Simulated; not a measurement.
# O6Mo2, PBE: a self-consistent calculation at fixed positions

Program: an electronic-structure code (development build), plane waves with its own PAW datasets. The cell is a known structure type with other elements put in, at an estimated volume. It was generated, and needn't be a real material.

## Input

Lengths are in Å, energies in eV and positions fractional. Keys for the starting density, mixing and convergence are left out.

```yaml
crystal:
  lattice:
    - [5.607504, 0.0, 0.0]
    - [0.0, 5.607504, 0.0]
    - [0.0, 0.0, 3.778356]
  atoms:
    - { symbol: O, position: [0.25, 0.25, 0.478] }
    - { symbol: O, position: [0.75, 0.75, 0.522] }
    - { symbol: Mo, position: [0.25, 0.25, 0.9271] }
    - { symbol: Mo, position: [0.75, 0.75, 0.0729] }
    - { symbol: O, position: [0.0, 0.0, 0.0] }
    - { symbol: O, position: [0.5, 0.0, 0.0] }
    - { symbol: O, position: [0.5, 0.5, 0.0] }
    - { symbol: O, position: [0.0, 0.5, 0.0] }
kpoints:
  mp_grid: { grid: [3, 3, 5], shift: [0.0, 0.0, 0.5] }
magnetization:
  spin_polarized: false
scf:
  occupations: { method: fermi_dirac, width: 0.0103 }
  lower_state_search: "off"
hamiltonian:
  pseudopotentials: { kind: paw }
  xc: pbe
basis:
  ecutwfc: 420
```

## Result

- Free energy: -13315.9580 eV per cell, -1664.4948 eV per atom (its zero depends on the PAW datasets)
- Energy extrapolated to zero smearing: -13315.9575 eV per cell
- Valence electrons: 64
- k-points at the start of the run: 9
- Spin: not polarised

Electrons near each atom are the smooth valence density's integral over a sphere (radii in Å: O 0.95, Mo 1.40). The spheres may overlap, only waves up to 11 Å⁻¹ are summed, and the values aren't ionic charges.

| Atom | Electrons |
|---|---|
| O 1 | 5.82 |
| O 2 | 5.82 |
| Mo 3 | 13.53 |
| Mo 4 | 13.53 |
| O 5 | 5.62 |
| O 6 | 5.62 |
| O 7 | 5.62 |
| O 8 | 5.62 |

Long-wave Fourier components of the smooth valence density, as the integral over the cell of the density times exp(-iG·r), in electrons:

| h k l | d, Å | Re | Im |
|---|---|---|---|
| 1 1 0 | 3.965 | -28.7 | 0.00 |
| 1 -1 0 | 3.965 | 28.7 | 0.00 |
| 0 0 1 | 3.778 | 26.3 | 0.00 |
| 0 1 1 | 3.133 | 5.71 | 0.00 |
| 0 1 -1 | 3.133 | -5.71 | 0.00 |
| 1 0 1 | 3.133 | 5.71 | 0.00 |
| 1 0 -1 | 3.133 | -5.71 | 0.00 |
| 0 2 0 | 2.804 | -5.35 | 0.00 |
| 2 0 0 | 2.804 | -5.35 | 0.00 |
| 1 1 1 | 2.735 | -3.84 | 0.00 |
| 1 1 -1 | 2.735 | -3.84 | 0.00 |
| 1 -1 1 | 2.735 | 3.84 | 0.00 |
| 1 -1 -1 | 2.735 | 3.84 | 0.00 |
| 0 2 1 | 2.252 | 11.3 | 0.00 |

This state isn't known to be the ground state.
